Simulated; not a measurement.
# P2Ga6, a composed functional: a self-consistent calculation at fixed positions

Program: an electronic-structure code (development build), plane waves with its own PAW datasets. The cell is a known structure type with other elements put in, at an estimated volume. It was generated, and needn't be a real material.

## Input

Lengths are in Å, energies in eV and positions fractional. Keys for the starting density, mixing and convergence are left out.

```yaml
crystal:
  lattice:
    - [2.319802, 4.018015, 0.0]
    - [-2.319802, 4.018015, 0.0]
    - [0.0, 0.0, 8.193293]
  atoms:
    - { symbol: P, position: [0.3333, 0.3334, 0.25] }
    - { symbol: P, position: [0.6666, 0.6667, 0.75] }
    - { symbol: Ga, position: [0.3333, 0.3334, 0.5833] }
    - { symbol: Ga, position: [0.6666, 0.6667, 0.0833] }
    - { symbol: Ga, position: [0.3333, 0.3334, 0.9167] }
    - { symbol: Ga, position: [0.6667, 0.6667, 0.4167] }
    - { symbol: Ga, position: [0.0, 0.0, 0.25] }
    - { symbol: Ga, position: [0.0, 0.0, 0.75] }
kpoints:
  mp_grid: { grid: [5, 5, 3], shift: [0.0, 0.0, 0.0] }
magnetization:
  spin_polarized: false
scf:
  occupations: { method: fermi_dirac }
  lower_state_search: "off"
hamiltonian:
  pseudopotentials: { kind: paw }
  xc: { exchange: b88, correlation: vwn5 }
basis:
  ecutwfc: 420
```

## Result

- Free energy: -24511.6155 eV per cell, -3063.9519 eV per atom (its zero depends on the PAW datasets)
- Energy extrapolated to zero smearing: -24511.5621 eV per cell
- Valence electrons: 88
- k-points at the start of the run: 38
- Spin: not polarised

Electrons near each atom are the smooth valence density's integral over a sphere (radii in Å: P 1.39, Ga 1.40). The spheres may overlap, only waves up to 11 Å⁻¹ are summed, and the values aren't ionic charges.

| Atom | Electrons |
|---|---|
| P 1 | 4.39 |
| P 2 | 4.39 |
| Ga 3 | 11.90 |
| Ga 4 | 11.90 |
| Ga 5 | 11.90 |
| Ga 6 | 11.90 |
| Ga 7 | 11.91 |
| Ga 8 | 11.91 |

Long-wave Fourier components of the smooth valence density, as its integral over the cell times exp(-iG·r), in electrons:

| h k l | d, Å | Re | Im |
|---|---|---|---|
| 0 0 2 | 4.097 | -5.93 | 0.00 |
| 1 1 0 | 4.018 | -2.88 | 0.00 |
| 0 1 0 | 4.018 | -2.89 | 0.01 |
| 1 0 0 | 4.018 | -2.88 | 0.00 |
| 1 1 1 | 3.608 | -12.9 | 0.00 |
| 1 1 -1 | 3.608 | 12.9 | -0.01 |
| 0 1 1 | 3.608 | 12.9 | 0.00 |
| 0 1 -1 | 3.608 | -12.9 | 0.00 |
| 1 0 1 | 3.608 | 12.9 | 0.00 |
| 1 0 -1 | 3.608 | -12.9 | 0.00 |
| 1 1 2 | 2.869 | -25.0 | 0.00 |
| 1 1 -2 | 2.869 | -25.0 | 0.01 |
| 0 1 2 | 2.869 | -25.0 | 0.00 |
| 0 1 -2 | 2.869 | -25.0 | 0.00 |

This state isn't known to be the ground state.
